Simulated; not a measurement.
# Ni2F4, r2SCAN: a self-consistent calculation at fixed positions

Program: an electronic-structure code (development build), plane waves with its own PAW datasets. The cell is a known structure type with other elements put in, at an estimated volume. It was generated, and needn't be a real material.

## Input

Lengths are in Å, energies in eV and positions fractional. Keys for the starting density, mixing and convergence are left out.

```yaml
crystal:
  lattice:
    - [4.72272106, 0.0, 0.0]
    - [0.0, 4.72272106, 0.0]
    - [0.0, 0.0, 3.22947988]
  atoms:
    - { symbol: Ni, position: [0.0, 0.0, 0.0], spin: 2.0 }
    - { symbol: Ni, position: [0.5, 0.5, 0.5], spin: -2.0 }
    - { symbol: F, position: [0.31, 0.31, 0.0], spin: 0.0 }
    - { symbol: F, position: [0.19, 0.81, 0.5], spin: 0.0 }
    - { symbol: F, position: [0.69, 0.69, 0.0], spin: 0.0 }
    - { symbol: F, position: [0.81, 0.19, 0.5], spin: 0.0 }
kpoints:
  mp_grid: { grid: [4, 4, 6], shift: [0.0, 0.0, 0.5] }
magnetization:
  spin_polarized: true
scf:
  occupations: { method: fermi_dirac }
hamiltonian:
  pseudopotentials: { kind: paw }
  xc: r2scan
basis:
  ecutwfc: 500
```

## Result

- Free energy: -14931.3094 eV per cell, -2488.5516 eV per atom (its zero depends on the PAW datasets)
- Energy extrapolated to zero smearing: -14931.3094 eV per cell
- Valence electrons: 64
- k-points at the start of the run: 21
- Spin: collinear
- Total spin moment of the cell: about 0.0 μB

Electrons near each atom are the smooth valence density's integral over a sphere (radii in Å: Ni 1.38, F 0.96). The spheres may overlap, only waves up to 11 Å⁻¹ are summed, and the values aren't ionic charges. The spin moments are the program's own, from other spheres that don't overlap.

| Atom | Electrons | Spin moment, μB |
|---|---|---|
| Ni 1 | 17.33 | 1.73 |
| Ni 2 | 17.33 | -1.73 |
| F 3 | 6.74 | -0.03 |
| F 4 | 6.74 | 0.03 |
| F 5 | 6.74 | -0.03 |
| F 6 | 6.74 | 0.03 |

Long-wave Fourier components of the smooth valence density, as its integral over the cell times exp(-iG·r), in electrons:

| h k l | d, Å | Re | Im |
|---|---|---|---|
| 1 1 0 | 3.340 | 31.0 | 0.00 |
| 1 -1 0 | 3.340 | 31.0 | 0.00 |
| 0 1 1 | 2.666 | 17.8 | 0.00 |
| 0 1 -1 | 2.666 | 17.8 | 0.00 |
| 1 0 1 | 2.666 | 17.8 | 0.00 |
| 1 0 -1 | 2.666 | 17.8 | 0.00 |
| 0 2 0 | 2.361 | 10.0 | 0.00 |
| 2 0 0 | 2.361 | 10.0 | 0.00 |
| 1 1 1 | 2.321 | -16.0 | 0.00 |
| 1 1 -1 | 2.321 | -16.0 | 0.00 |
| 1 -1 1 | 2.321 | 16.0 | 0.00 |
| 1 -1 -1 | 2.321 | 16.0 | 0.00 |
| 1 2 0 | 2.112 | 10.8 | 0.00 |
| 1 -2 0 | 2.112 | -10.8 | 0.00 |

This state isn't known to be the ground state.
